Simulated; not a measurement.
# Y6Ga2N5, a composed functional: a self-consistent calculation at fixed positions

Program: an electronic-structure code (development build), plane waves with its own PAW datasets. The cell is a crystal's, with a point defect. It was generated, and needn't be a real material.

## Input

Lengths are in Å, energies in eV and positions fractional. Keys for the starting density, mixing and convergence are left out.

```yaml
crystal:
  lattice:
    - [7.475499, 0.147036, -0.105042]
    - [-3.610413, 6.335089, -0.078632]
    - [-0.074931, -0.108031, 5.236312]
  atoms:
    - { symbol: "Y", position: [0.365873, 0.266482, 0.259882] }
    - { symbol: "Y", position: [0.074778, 0.327302, 0.781471] }
    - { symbol: "Y", position: [0.731894, 0.084379, 0.291552] }
    - { symbol: "Y", position: [0.617812, 0.717885, 0.742437] }
    - { symbol: "Y", position: [0.946198, 0.666295, 0.247293] }
    - { symbol: "Y", position: [0.285508, 0.914057, 0.777025] }
    - { symbol: Ga, position: [0.367746, 0.719039, 0.238494] }
    - { symbol: Ga, position: [0.656466, 0.320205, 0.74208] }
    - { symbol: "N", position: [0.111721, 0.410272, 0.269981] }
    - { symbol: "N", position: [0.686062, 0.093141, 0.775543] }
    - { symbol: "N", position: [0.866716, 0.595262, 0.786749] }
    - { symbol: "N", position: [0.310926, 0.918876, 0.245392] }
    - { symbol: "N", position: [0.393424, 0.269372, 0.744406] }
kpoints:
  mp_grid: { grid: [3, 3, 4], shift: [0.5, 0.0, 0.5] }
magnetization:
  spin_polarized: false
scf:
  occupations: { method: fermi_dirac }
  lower_state_search: "off"
hamiltonian:
  pseudopotentials: { kind: paw }
  xc: { exchange: r2scan, correlation: pbe }
basis:
  ecutwfc: 500
```

## Result

- Free energy: -32671.1210 eV per cell, -2513.1632 eV per atom (its zero depends on the PAW datasets)
- Energy extrapolated to zero smearing: -32671.0385 eV per cell
- Valence electrons: 117
- k-points at the start of the run: 18
- Spin: not polarised

Electrons near each atom are the smooth valence density's integral over a sphere (radii in Å: Y 1.40, Ga 1.40, N 1.02). The spheres may overlap, only waves up to 11 Å⁻¹ are summed, and the values aren't ionic charges.

| Atom | Electrons |
|---|---|
| Y 1 | 8.81 |
| Y 2 | 8.71 |
| Y 3 | 8.81 |
| Y 4 | 8.79 |
| Y 5 | 8.74 |
| Y 6 | 8.84 |
| Ga 7 | 12.92 |
| Ga 8 | 13.40 |
| N 9 | 4.70 |
| N 10 | 4.93 |
| N 11 | 4.83 |
| N 12 | 5.06 |
| N 13 | 4.93 |

Long-wave Fourier components of the smooth valence density, as its integral over the cell times exp(-iG·r), in electrons:

| h k l | d, Å | Re | Im |
|---|---|---|---|
| 1 0 0 | 6.563 | -14.3 | -2.95 |
| 0 1 0 | 6.401 | -3.68 | -4.05 |
| 1 -1 0 | 6.345 | -18.1 | -3.45 |
| 0 0 1 | 5.232 | 1.49 | 4.19 |
| 1 0 -1 | 4.183 | 19.9 | 1.40 |
| 0 1 -1 | 4.133 | -15.6 | 5.82 |
| 1 -1 -1 | 4.043 | -13.2 | -5.61 |
| 1 -1 1 | 4.030 | 10.5 | 3.76 |
| 1 0 1 | 4.005 | -16.4 | -7.10 |
| 0 1 1 | 3.973 | 14.0 | -0.80 |
| 1 1 0 | 3.768 | -3.49 | -1.44 |
| 2 -1 0 | 3.735 | 1.37 | -0.04 |
| 1 -2 0 | 3.645 | -5.35 | 6.98 |
| 2 0 0 | 3.281 | -11.8 | 4.62 |

This state isn't known to be the ground state.
